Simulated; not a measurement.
# Ag2Ge2Ca, PBE: a self-consistent calculation at fixed positions

Program: an electronic-structure code (development build), plane waves with its own PAW datasets. The cell is strained, with displaced atoms. It was generated, and needn't be a real material.

## Input

Lengths are in Å, energies in eV and positions fractional. Keys for the starting density, mixing and convergence are left out.

```yaml
crystal:
  lattice:
    - [0.00961, 4.318033, 0.005941]
    - [4.337421, 0.00961, 0.008711]
    - [2.162521, 2.156323, -5.458018]
  atoms:
    - { symbol: Ag, position: [0.752248, 0.243668, 0.507606] }
    - { symbol: Ag, position: [0.246754, 0.760707, 0.483804] }
    - { symbol: Ge, position: [0.396655, 0.401065, 0.21295] }
    - { symbol: Ge, position: [0.590488, 0.611389, 0.793349] }
    - { symbol: Ca, position: [0.00534, 0.007101, 0.001767] }
kpoints:
  mp_grid: { grid: [5, 5, 4], shift: [0.5, 0.0, 0.5] }
magnetization:
  spin_polarized: false
scf:
  occupations: { method: fermi_dirac }
  lower_state_search: "off"
hamiltonian:
  pseudopotentials: { kind: paw }
  xc: pbe
basis:
  ecutwfc: 420
```

## Result

- Free energy: -25589.3624 eV per cell, -5117.8725 eV per atom (its zero depends on the PAW datasets)
- Energy extrapolated to zero smearing: -25589.3312 eV per cell
- Valence electrons: 76
- k-points at the start of the run: 50
- Spin: not polarised

Electrons near each atom are the smooth valence density's integral over a sphere (radii in Å: Ag 1.40, Ge 1.40, Ca 1.40). The spheres may overlap, only waves up to 11 Å⁻¹ are summed, and the values aren't ionic charges.

| Atom | Electrons |
|---|---|
| Ag 1 | 18.11 |
| Ag 2 | 18.12 |
| Ge 3 | 13.13 |
| Ge 4 | 13.09 |
| Ca 5 | 8.41 |

Long-wave Fourier components of the smooth valence density, as its integral over the cell times exp(-iG·r), in electrons:

| h k l | d, Å | Re | Im |
|---|---|---|---|
| 0 0 1 | 5.465 | -19.0 | -1.11 |
| 0 1 0 | 4.037 | -9.17 | 0.36 |
| 0 1 1 | 4.026 | -10.2 | 0.66 |
| 1 0 0 | 4.020 | -10.9 | -0.97 |
| 1 0 1 | 4.012 | -12.8 | -0.75 |
| 1 1 1 | 3.067 | -0.46 | -1.29 |
| 1 -1 0 | 3.053 | -0.43 | 1.18 |
| 0 1 -1 | 2.795 | 9.51 | -0.19 |
| 1 0 -1 | 2.788 | 13.0 | 0.23 |
| 0 1 2 | 2.784 | 10.2 | -1.01 |
| 1 0 2 | 2.781 | 17.3 | -0.06 |
| 0 0 2 | 2.733 | 12.3 | 1.77 |
| 1 1 0 | 2.680 | 33.4 | -0.63 |
| 1 1 2 | 2.669 | 31.4 | 0.35 |

This state isn't known to be the ground state.
